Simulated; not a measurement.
# Cu2O2Sn2, r2SCAN +U: a self-consistent calculation at fixed positions

Program: an electronic-structure code (development build), plane waves with its own PAW datasets. The cell is a known structure type with other elements put in, then strained and with its atoms displaced. It was generated, and needn't be a real material.

## Input

Lengths are in Å, energies in eV and positions fractional. Keys for the starting density, mixing and convergence are left out.

```yaml
crystal:
  lattice:
    - [1.988497, 3.437117, -0.000798]
    - [-2.066641, 3.482234, 0.053872]
    - [-0.091328, 0.05119, 6.695899]
  atoms:
    - { symbol: Cu, position: [0.309477, 0.340577, 0.710465] }
    - { symbol: Cu, position: [0.672383, 0.697818, 0.17489] }
    - { symbol: O, position: [0.123814, 0.948922, 0.976266] }
    - { symbol: O, position: [0.000345, 0.008731, 0.504765] }
    - { symbol: Sn, position: [0.336504, 0.356787, 0.29066] }
    - { symbol: Sn, position: [0.692916, 0.685579, 0.818178] }
kpoints:
  mp_grid: { grid: [5, 5, 3], shift: [0.0, 0.5, 0.0] }
magnetization:
  spin_polarized: false
scf:
  occupations: { method: fermi_dirac }
hamiltonian:
  pseudopotentials: { kind: paw }
  xc: r2scan
  hubbard:
    projectors: all-electron-ortho-atomic
    sites: [{ species: Cu, l: d, u_eff: 6.32 }]
basis:
  ecutwfc: 500
```

## Result

- Free energy: -26468.4115 eV per cell, -4411.4019 eV per atom (its zero depends on the PAW datasets)
- Energy extrapolated to zero smearing: -26468.3664 eV per cell
- Valence electrons: 78
- k-points at the start of the run: 38
- Spin: not polarised

Electrons near each atom are the smooth valence density's integral over a sphere (radii in Å: Cu 1.40, O 0.95, Sn 1.40). The spheres may overlap, only waves up to 11 Å⁻¹ are summed, and the values aren't ionic charges.

| Atom | Electrons |
|---|---|
| Cu 1 | 18.67 |
| Cu 2 | 18.86 |
| O 3 | 5.48 |
| O 4 | 5.40 |
| Sn 5 | 12.15 |
| Sn 6 | 12.35 |

Eigenvalues of the Hubbard occupation matrices (for one spin):

- Cu 1 3d: 0.97 0.98 0.98 0.99 1.00
- Cu 2 3d: 0.97 0.98 0.98 0.99 0.99

Long-wave Fourier components of the smooth valence density, as its integral over the cell times exp(-iG·r), in electrons:

| h k l | d, Å | Re | Im |
|---|---|---|---|
| 0 0 1 | 6.694 | 5.63 | 1.70 |
| 0 1 0 | 3.531 | -13.2 | 4.14 |
| 1 0 0 | 3.464 | -12.3 | -3.33 |
| 1 1 0 | 3.459 | -20.2 | 1.02 |
| 0 0 2 | 3.347 | -26.7 | -7.62 |
| 0 1 1 | 3.164 | 10.6 | 15.4 |
| 1 0 -1 | 3.096 | -14.9 | 8.08 |
| 1 1 1 | 3.091 | -12.9 | -15.2 |
| 0 1 -1 | 3.084 | -11.7 | 16.5 |
| 1 0 1 | 3.057 | 8.33 | 14.1 |
| 1 1 -1 | 3.054 | 3.47 | -12.5 |
| 0 1 2 | 2.468 | 23.8 | 7.65 |
| 1 0 -2 | 2.426 | 16.1 | -2.09 |
| 1 1 2 | 2.423 | 22.4 | -1.02 |

This state isn't known to be the ground state.
